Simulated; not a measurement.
# Tm4S2O4Se, RPBE: a self-consistent calculation at fixed positions

Program: an electronic-structure code (development build), plane waves with its own PAW datasets. The cell is a crystal's, with a point defect. It was generated, and needn't be a real material.

## Input

Lengths are in Å, energies in eV and positions fractional. Keys for the starting density, mixing and convergence are left out.

```yaml
crystal:
  lattice:
    - [5.747651, 3.568074, 0.132672]
    - [-1.896485, 3.534474, 0.063684]
    - [1.985697, 3.714133, 6.873282]
  atoms:
    - { symbol: Tm, position: [0.025131, 0.361383, 0.26431] }
    - { symbol: Tm, position: [0.539199, 0.865169, 0.274441] }
    - { symbol: Tm, position: [0.455013, 0.157761, 0.718131] }
    - { symbol: Tm, position: [0.971517, 0.631511, 0.731075] }
    - { symbol: S, position: [0.002382, 0.975528, 0.009834] }
    - { symbol: S, position: [0.504907, 0.495862, 0.00155] }
    - { symbol: O, position: [0.35205, 0.704661, 0.623784] }
    - { symbol: O, position: [0.835914, 0.171144, 0.64191] }
    - { symbol: O, position: [0.148564, 0.804046, 0.379004] }
    - { symbol: O, position: [0.660898, 0.315259, 0.355286] }
    - { symbol: Se, position: [0.744938, 0.703502, 0.549611] }
kpoints:
  mp_grid: { grid: [3, 5, 3], shift: [0.0, 0.0, 0.5] }
magnetization:
  spin_polarized: false
scf:
  occupations: { method: cold, width: 0.0566 }
  lower_state_search: "off"
hamiltonian:
  pseudopotentials: { kind: paw }
  xc: rpbe
total_charge: 1
basis:
  ecutwfc: 420
```

## Result

- Free energy: -61277.8964 eV per cell, -5570.7179 eV per atom (its zero depends on the PAW datasets)
- Energy extrapolated to zero smearing: -61277.9115 eV per cell
- Valence electrons: 143
- k-points at the start of the run: 23
- Spin: not polarised

Electrons near each atom are the smooth valence density's integral over a sphere (radii in Å: Tm 1.40, S 1.32, O 0.95, Se 1.40). The spheres may overlap, only waves up to 11 Å⁻¹ are summed, and the values aren't ionic charges.

| Atom | Electrons |
|---|---|
| Tm 1 | 20.81 |
| Tm 2 | 20.77 |
| Tm 3 | 20.92 |
| Tm 4 | 20.88 |
| S 5 | 5.33 |
| S 6 | 5.25 |
| O 7 | 5.61 |
| O 8 | 5.58 |
| O 9 | 5.55 |
| O 10 | 5.61 |
| Se 11 | 15.09 |

Long-wave Fourier components of the smooth valence density, as its integral over the cell times exp(-iG·r), in electrons:

| h k l | d, Å | Re | Im |
|---|---|---|---|
| 0 0 1 | 6.769 | -30.5 | 3.83 |
| 1 0 1 | 6.133 | 2.56 | -13.0 |
| 1 0 0 | 5.950 | 0.25 | 14.6 |
| 0 1 1 | 3.870 | -1.13 | -14.2 |
| 1 0 2 | 3.818 | 3.00 | 9.09 |
| 0 1 0 | 3.806 | -4.94 | 10.8 |
| 1 0 -1 | 3.687 | 3.22 | -10.5 |
| 1 1 1 | 3.540 | -25.6 | -0.26 |
| 0 0 2 | 3.384 | -50.3 | -9.63 |
| 2 0 1 | 3.374 | -26.9 | -5.15 |
| 1 -1 0 | 3.352 | -23.5 | -4.70 |
| 1 1 2 | 3.199 | 49.7 | 4.78 |
| 1 1 0 | 3.078 | -37.1 | -2.31 |
| 2 0 2 | 3.066 | -33.5 | 2.17 |

This state isn't known to be the ground state.
